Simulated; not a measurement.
# Co2Cu4O6, r2SCAN +U: a self-consistent calculation at fixed positions

Program: an electronic-structure code (development build), plane waves with its own PAW datasets. The cell matches entry 2002500 of the Crystallography Open Database, at 1.017 times its volume per atom.

## Input

Lengths are in Å, energies in eV and positions fractional. Keys for the starting density, mixing and convergence are left out.

```yaml
crystal:
  lattice:
    - [9.46075256, 0.0, 0.0]
    - [0.0, 4.00220452, 0.0]
    - [0.0, 0.0, 3.21576093]
  atoms:
    - { symbol: Co, position: [0.25, 0.25, 0.3432] }
    - { symbol: Co, position: [0.75, 0.75, 0.6568] }
    - { symbol: Cu, position: [0.0843, 0.75, 0.8067] }
    - { symbol: Cu, position: [0.4157, 0.75, 0.8067] }
    - { symbol: Cu, position: [0.5843, 0.25, 0.1933] }
    - { symbol: Cu, position: [0.9157, 0.25, 0.1933] }
    - { symbol: O, position: [0.25, 0.75, 0.437] }
    - { symbol: O, position: [0.75, 0.25, 0.563] }
    - { symbol: O, position: [0.09, 0.25, 0.866] }
    - { symbol: O, position: [0.41, 0.25, 0.866] }
    - { symbol: O, position: [0.59, 0.75, 0.134] }
    - { symbol: O, position: [0.91, 0.75, 0.134] }
kpoints:
  mp_grid: { grid: [2, 5, 6], shift: [0.0, 0.5, 0.0] }
magnetization:
  spin_polarized: false
scf:
  occupations: { method: fermi_dirac }
  lower_state_search: "off"
hamiltonian:
  pseudopotentials: { kind: paw }
  xc: r2scan
  hubbard:
    projectors: all-electron-ortho-atomic
    sites:
      - { species: Co, l: d, u: 4.11, j: 0.6 }
      - { species: Cu, l: d, u: 3.61, j: 0.94 }
basis:
  ecutwfc: 500
```

## Result

- Free energy: -40185.6257 eV per cell, -3348.8021 eV per atom (its zero depends on the PAW datasets)
- Energy extrapolated to zero smearing: -40185.5010 eV per cell
- Valence electrons: 146
- k-points at the start of the run: 24
- Spin: not polarised

Electrons near each atom are the smooth valence density's integral over a sphere (radii in Å: Co 1.39, Cu 1.40, O 0.95). The spheres may overlap, only waves up to 11 Å⁻¹ are summed, and the values aren't ionic charges.

| Atom | Electrons |
|---|---|
| Co 1 | 16.44 |
| Co 2 | 16.44 |
| Cu 3 | 18.94 |
| Cu 4 | 18.94 |
| Cu 5 | 18.94 |
| Cu 6 | 18.94 |
| O 7 | 5.71 |
| O 8 | 5.71 |
| O 9 | 5.66 |
| O 10 | 5.66 |
| O 11 | 5.66 |
| O 12 | 5.66 |

Eigenvalues of the Hubbard occupation matrices (for one spin):

- Co 1 3d: 0.28 0.41 0.99 1.00 1.00
- Co 2 3d: 0.28 0.41 0.99 1.00 1.00
- Cu 3 3d: 0.81 0.97 0.99 0.99 1.00
- Cu 4 3d: 0.81 0.97 0.99 0.99 1.00
- Cu 5 3d: 0.81 0.97 0.99 0.99 1.00
- Cu 6 3d: 0.81 0.97 0.99 0.99 1.00

Long-wave Fourier components of the smooth valence density, as its integral over the cell times exp(-iG·r), in electrons:

| h k l | d, Å | Re | Im |
|---|---|---|---|
| 2 0 0 | 4.730 | 1.92 | 0.00 |
| 1 1 0 | 3.686 | 3.94 | 0.00 |
| 1 -1 0 | 3.686 | -3.94 | 0.00 |
| 0 0 1 | 3.216 | 10.5 | 0.00 |
| 1 0 1 | 3.045 | 10.5 | 0.00 |
| 1 0 -1 | 3.045 | -10.5 | 0.00 |
| 2 0 1 | 2.659 | 34.3 | 0.00 |
| 2 0 -1 | 2.659 | 34.3 | 0.00 |
| 0 1 1 | 2.507 | -54.1 | 0.00 |
| 0 1 -1 | 2.507 | 54.1 | 0.00 |
| 3 1 0 | 2.477 | 52.4 | 0.00 |
| 3 -1 0 | 2.477 | -52.4 | 0.00 |
| 1 1 1 | 2.423 | 9.11 | 0.00 |
| 1 1 -1 | 2.423 | 9.11 | 0.00 |

This state isn't known to be the ground state.
